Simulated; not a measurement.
# Sm2P4Cu2, a composed functional: a self-consistent calculation at fixed positions

Program: an electronic-structure code (development build), plane waves with its own PAW datasets. The cell is disordered. It was generated, and needn't be a real material.

## Input

Lengths are in Å, energies in eV and positions fractional. Keys for the starting density, mixing and convergence are left out.

```yaml
crystal:
  lattice:
    - [5.629529, 1.089813, 1.092484]
    - [0.825475, 5.347971, -0.369765]
    - [0.64, -0.364927, 5.267835]
  atoms:
    - { symbol: Sm, position: [0.895293, 0.1039, 0.057788] }
    - { symbol: Sm, position: [0.187246, 0.492768, 0.25962] }
    - { symbol: P, position: [0.25234, 0.601635, 0.752176] }
    - { symbol: P, position: [0.847067, 0.59964, 0.904992] }
    - { symbol: Cu, position: [0.631678, 0.701994, 0.584424] }
    - { symbol: Cu, position: [0.459218, 0.924737, 0.243468] }
    - { symbol: P, position: [0.523879, 0.172447, 0.619112] }
    - { symbol: P, position: [0.886582, 0.255287, 0.578959] }
kpoints:
  mp_grid: { grid: [4, 4, 4], shift: [0.0, 0.0, 0.0] }
magnetization:
  spin_polarized: false
scf:
  occupations: { method: fermi_dirac, width: 0.1165 }
  lower_state_search: standard
hamiltonian:
  pseudopotentials: { kind: paw }
  xc: { exchange: r2scan, correlation: pbe }
total_charge: 1
basis:
  ecutwfc: 500
```

## Result

- Free energy: -32817.4781 eV per cell, -4102.1848 eV per atom (its zero depends on the PAW datasets)
- Energy extrapolated to zero smearing: -32817.3034 eV per cell
- Valence electrons: 89
- k-points at the start of the run: 36
- Spin: not polarised

Electrons near each atom are the smooth valence density's integral over a sphere (radii in Å: Sm 1.40, P 1.39, Cu 1.40). The spheres may overlap, only waves up to 11 Å⁻¹ are summed, and the values aren't ionic charges.

| Atom | Electrons |
|---|---|
| Sm 1 | 13.76 |
| Sm 2 | 13.75 |
| P 3 | 4.85 |
| P 4 | 4.77 |
| Cu 5 | 18.65 |
| Cu 6 | 18.42 |
| P 7 | 4.69 |
| P 8 | 4.81 |

Long-wave Fourier components of the smooth valence density, as its integral over the cell times exp(-iG·r), in electrons:

| h k l | d, Å | Re | Im |
|---|---|---|---|
| 1 0 0 | 5.192 | -12.3 | 6.58 |
| 0 1 0 | 5.005 | 3.56 | 13.7 |
| 0 0 1 | 4.956 | -5.92 | -15.7 |
| 1 1 0 | 4.539 | -14.3 | -12.9 |
| 1 0 1 | 4.432 | 0.88 | -0.84 |
| 0 1 -1 | 4.013 | 13.7 | -1.79 |
| 1 1 1 | 3.516 | 16.5 | 18.9 |
| 1 1 -1 | 3.201 | 9.59 | 1.40 |
| 0 1 1 | 3.175 | 7.13 | -23.9 |
| 1 -1 1 | 3.150 | 3.58 | 21.7 |
| 1 0 -1 | 3.091 | 30.6 | -7.21 |
| 1 -1 0 | 3.079 | -5.53 | 26.1 |
| 2 1 0 | 2.759 | 35.8 | 21.3 |
| 2 0 1 | 2.719 | 11.9 | 11.4 |

This state isn't known to be the ground state.
